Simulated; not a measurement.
# Li4Ga2Ge2Se8, r2SCAN: a self-consistent calculation at fixed positions

Program: an electronic-structure code (development build), plane waves with its own PAW datasets. The cell is a known structure type with other elements put in, then strained and with its atoms displaced. It was generated, and needn't be a real material.

## Input

Lengths are in Å, energies in eV and positions fractional. Keys for the starting density, mixing and convergence are left out.

```yaml
crystal:
  lattice:
    - [6.556897, -0.000864, 0.007482]
    - [-0.000905, 6.849662, -0.004722]
    - [0.000346, -0.005674, 8.246358]
  atoms:
    - { symbol: Li, position: [0.057012, 0.840496, 0.892673] }
    - { symbol: Li, position: [0.548535, 0.147289, 0.407653] }
    - { symbol: Li, position: [0.520572, 0.688847, 0.120808] }
    - { symbol: Li, position: [0.029634, 0.297731, 0.621709] }
    - { symbol: Ga, position: [0.53023, 0.670539, 0.639439] }
    - { symbol: Ga, position: [0.027445, 0.332464, 0.141382] }
    - { symbol: Ge, position: [0.075996, 0.833172, 0.389302] }
    - { symbol: Ge, position: [0.523825, 0.181267, 0.884007] }
    - { symbol: Se, position: [0.630996, 0.345387, 0.649045] }
    - { symbol: Se, position: [0.132505, 0.679032, 0.16225] }
    - { symbol: Se, position: [0.641569, 0.8433, 0.898965] }
    - { symbol: Se, position: [0.153656, 0.173844, 0.399115] }
    - { symbol: Se, position: [0.678038, 0.80897, 0.392713] }
    - { symbol: Se, position: [0.154276, 0.212815, 0.906713] }
    - { symbol: Se, position: [0.157219, 0.676265, 0.638446] }
    - { symbol: Se, position: [0.66828, 0.297965, 0.137324] }
kpoints:
  mp_grid: { grid: [3, 3, 3], shift: [0.5, 0.0, 0.5] }
magnetization:
  spin_polarized: false
scf:
  occupations: { method: fermi_dirac }
  lower_state_search: "off"
hamiltonian:
  pseudopotentials: { kind: paw }
  xc: r2scan
basis:
  ecutwfc: 500
```

## Result

- Free energy: -60842.9814 eV per cell, -3802.6863 eV per atom (its zero depends on the PAW datasets)
- Energy extrapolated to zero smearing: -60842.8749 eV per cell
- Valence electrons: 194
- k-points at the start of the run: 14
- Spin: not polarised

Electrons near each atom are the smooth valence density's integral over a sphere (radii in Å: Li 1.40, Ga 1.40, Ge 1.40, Se 1.40). The spheres may overlap, only waves up to 11 Å⁻¹ are summed, and the values aren't ionic charges.

| Atom | Electrons |
|---|---|
| Li 1 | 2.72 |
| Li 2 | 2.82 |
| Li 3 | 2.84 |
| Li 4 | 2.96 |
| Ga 5 | 12.07 |
| Ga 6 | 12.16 |
| Ge 7 | 13.17 |
| Ge 8 | 13.02 |
| Se 9 | 15.21 |
| Se 10 | 15.29 |
| Se 11 | 15.12 |
| Se 12 | 15.16 |
| Se 13 | 15.08 |
| Se 14 | 15.24 |
| Se 15 | 15.12 |
| Se 16 | 15.13 |

Long-wave Fourier components of the smooth valence density, as its integral over the cell times exp(-iG·r), in electrons:

| h k l | d, Å | Re | Im |
|---|---|---|---|
| 0 0 1 | 8.246 | -0.72 | -1.26 |
| 0 1 0 | 6.850 | -0.59 | -1.56 |
| 1 0 0 | 6.557 | 0.39 | -2.99 |
| 0 1 -1 | 5.273 | 0.04 | -23.9 |
| 0 1 1 | 5.266 | 2.75 | -31.1 |
| 1 0 1 | 5.135 | -8.04 | -27.1 |
| 1 0 -1 | 5.129 | 0.47 | 36.7 |
| 1 -1 0 | 4.737 | -2.50 | -1.16 |
| 1 1 0 | 4.736 | -0.41 | 2.73 |
| 0 0 2 | 4.123 | 2.55 | 1.27 |
| 1 -1 1 | 4.111 | -16.0 | 12.0 |
| 1 1 -1 | 4.107 | -15.3 | 3.87 |
| 1 1 1 | 4.107 | -17.1 | 5.02 |
| 1 -1 -1 | 4.104 | -13.8 | 2.48 |

This state isn't known to be the ground state.
